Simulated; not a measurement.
# Ni2As2, r2SCAN: a self-consistent calculation at fixed positions

Program: an electronic-structure code (development build), plane waves with its own PAW datasets. The cell is a known structure type with other elements put in, then strained and with its atoms displaced. It was generated, and needn't be a real material.

## Input

Lengths are in Å, energies in eV and positions fractional. Keys for the starting density, mixing and convergence are left out.

```yaml
crystal:
  lattice:
    - [1.779225, 3.194955, -0.019214]
    - [-1.867317, 3.245814, 0.008255]
    - [-0.035834, -0.008254, 4.956345]
  atoms:
    - { symbol: Ni, position: [0.988899, 0.000407, 0.996922] }
    - { symbol: Ni, position: [0.981429, 0.014058, 0.486509] }
    - { symbol: As, position: [0.330141, 0.342925, 0.236683] }
    - { symbol: As, position: [0.655617, 0.674875, 0.766128] }
kpoints:
  mp_grid: { grid: [6, 6, 4], shift: [0.5, 0.0, 0.5] }
magnetization:
  spin_polarized: false
scf:
  occupations: { method: fermi_dirac }
  lower_state_search: "off"
hamiltonian:
  pseudopotentials: { kind: paw }
  xc: r2scan
basis:
  ecutwfc: 500
```

## Result

- Free energy: -21420.8236 eV per cell, -5355.2059 eV per atom (its zero depends on the PAW datasets)
- Energy extrapolated to zero smearing: -21420.7860 eV per cell
- Valence electrons: 66
- k-points at the start of the run: 72
- Spin: not polarised

Electrons near each atom are the smooth valence density's integral over a sphere (radii in Å: Ni 1.38, As 1.40). The spheres may overlap, only waves up to 11 Å⁻¹ are summed, and the values aren't ionic charges.

| Atom | Electrons |
|---|---|
| Ni 1 | 18.13 |
| Ni 2 | 17.92 |
| As 3 | 14.26 |
| As 4 | 14.21 |

Long-wave Fourier components of the smooth valence density, as the integral over the cell of the density times exp(-iG·r), in electrons:

| h k l | d, Å | Re | Im |
|---|---|---|---|
| 0 0 1 | 4.956 | 2.39 | -1.07 |
| 1 1 0 | 3.219 | 18.2 | 1.46 |
| 0 1 0 | 3.210 | 17.6 | -0.69 |
| 1 0 0 | 3.135 | 17.0 | 2.12 |
| 0 1 1 | 2.708 | -16.9 | 1.36 |
| 1 1 -1 | 2.704 | -17.1 | 1.39 |
| 1 1 1 | 2.695 | 15.5 | -0.66 |
| 0 1 -1 | 2.681 | 15.2 | 1.24 |
| 1 0 -1 | 2.667 | 14.7 | 1.03 |
| 1 0 1 | 2.632 | -16.2 | -2.01 |
| 0 0 2 | 2.478 | 7.23 | 2.87 |
| 0 1 2 | 1.972 | 25.4 | 0.89 |
| 1 1 -2 | 1.967 | 24.8 | -1.13 |
| 1 1 2 | 1.960 | 29.1 | 2.87 |

This state isn't known to be the ground state. Spin polarisation was switched off, and a magnetic state may lie much lower.
